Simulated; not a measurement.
# Mn2Fe4O8, PBE +U: a self-consistent calculation at fixed positions

Program: an electronic-structure code (development build), plane waves with its own PAW datasets. The cell is a known structure type with other elements put in, at an estimated volume. It was generated, and needn't be a real material.

## Input

Lengths are in Å, energies in eV and positions fractional. Keys for the starting density, mixing and convergence are left out.

```yaml
crystal:
  lattice:
    - [0.0, 4.06001344, 4.06001344]
    - [4.06001344, 0.0, 4.06001344]
    - [4.06001344, 4.06001344, 0.0]
  atoms:
    - { symbol: Mn, position: [0.125, 0.125, 0.125], spin: -4.5 }
    - { symbol: Mn, position: [0.875, 0.875, 0.875], spin: -4.5 }
    - { symbol: Fe, position: [0.5, 0.5, 0.5], spin: 4.0 }
    - { symbol: Fe, position: [0.0, 0.5, 0.5], spin: 4.0 }
    - { symbol: Fe, position: [0.5, 0.5, 0.0], spin: 4.0 }
    - { symbol: Fe, position: [0.5, 0.0, 0.5], spin: 4.0 }
    - { symbol: O, position: [0.2618, 0.2618, 0.2618] }
    - { symbol: O, position: [0.2854, 0.7382, 0.7382] }
    - { symbol: O, position: [0.2618, 0.2618, 0.7146] }
    - { symbol: O, position: [0.7382, 0.2854, 0.7382] }
    - { symbol: O, position: [0.7146, 0.2618, 0.2618] }
    - { symbol: O, position: [0.7382, 0.7382, 0.7382] }
    - { symbol: O, position: [0.2618, 0.7146, 0.2618] }
    - { symbol: O, position: [0.7382, 0.7382, 0.2854] }
kpoints:
  mp_grid: { grid: [4, 4, 4], shift: [0.0, 0.0, 0.0] }
magnetization:
  spin_polarized: true
scf:
  occupations: { method: fermi_dirac, width: 0.0147 }
hamiltonian:
  pseudopotentials: { kind: paw }
  xc: pbe
  hubbard:
    projectors: all-electron-ortho-atomic
    sites:
      - { species: Fe, l: d, u_eff: 2.77 }
      - { species: Mn, l: d, u_eff: 1.89 }
basis:
  ecutwfc: 420
```

## Result

- Free energy: -30249.2386 eV per cell, -2160.6599 eV per atom (its zero depends on the PAW datasets)
- Energy extrapolated to zero smearing: -30249.2384 eV per cell
- Valence electrons: 142
- k-points at the start of the run: 8
- Spin: collinear
- Total spin moment of the cell: about 10.0 μB

Electrons near each atom are the smooth valence density's integral over a sphere (radii in Å: Mn 1.40, Fe 1.40, O 0.95). The spheres may overlap, only waves up to 11 Å⁻¹ are summed, and the values aren't ionic charges. The spin moments are the program's own, from other spheres that don't overlap.

| Atom | Electrons | Spin moment, μB |
|---|---|---|
| Mn 1 | 15.00 | -3.56 |
| Mn 2 | 15.00 | -3.56 |
| Fe 3 | 16.56 | 3.74 |
| Fe 4 | 16.56 | 3.74 |
| Fe 5 | 16.56 | 3.74 |
| Fe 6 | 16.56 | 3.74 |
| O 7 | 5.86 | 0.25 |
| O 8 | 5.86 | 0.25 |
| O 9 | 5.86 | 0.25 |
| O 10 | 5.86 | 0.25 |
| O 11 | 5.86 | 0.25 |
| O 12 | 5.86 | 0.25 |
| O 13 | 5.86 | 0.25 |
| O 14 | 5.86 | 0.25 |

Long-wave Fourier components of the smooth valence density, as its integral over the cell times exp(-iG·r), in electrons:

| h k l | d, Å | Re | Im |
|---|---|---|---|
| 0 0 1 | 4.688 | -14.0 | 0.00 |
| 0 1 0 | 4.688 | -14.0 | 0.00 |
| 1 0 0 | 4.688 | -14.0 | 0.00 |
| 1 1 1 | 4.688 | 14.0 | 0.00 |
| 0 1 -1 | 2.871 | 20.9 | 0.00 |
| 1 0 -1 | 2.871 | 20.9 | 0.00 |
| 1 1 2 | 2.871 | -20.9 | 0.00 |
| 1 2 1 | 2.871 | -20.9 | 0.00 |
| 1 -1 0 | 2.871 | 20.9 | 0.00 |
| 2 1 1 | 2.871 | -20.9 | 0.00 |
| 0 1 2 | 2.448 | -31.4 | 0.00 |
| 0 2 1 | 2.448 | -31.4 | 0.00 |
| 1 0 2 | 2.448 | -31.4 | 0.00 |
| 1 2 2 | 2.448 | -31.4 | 0.00 |

This state isn't known to be the ground state.
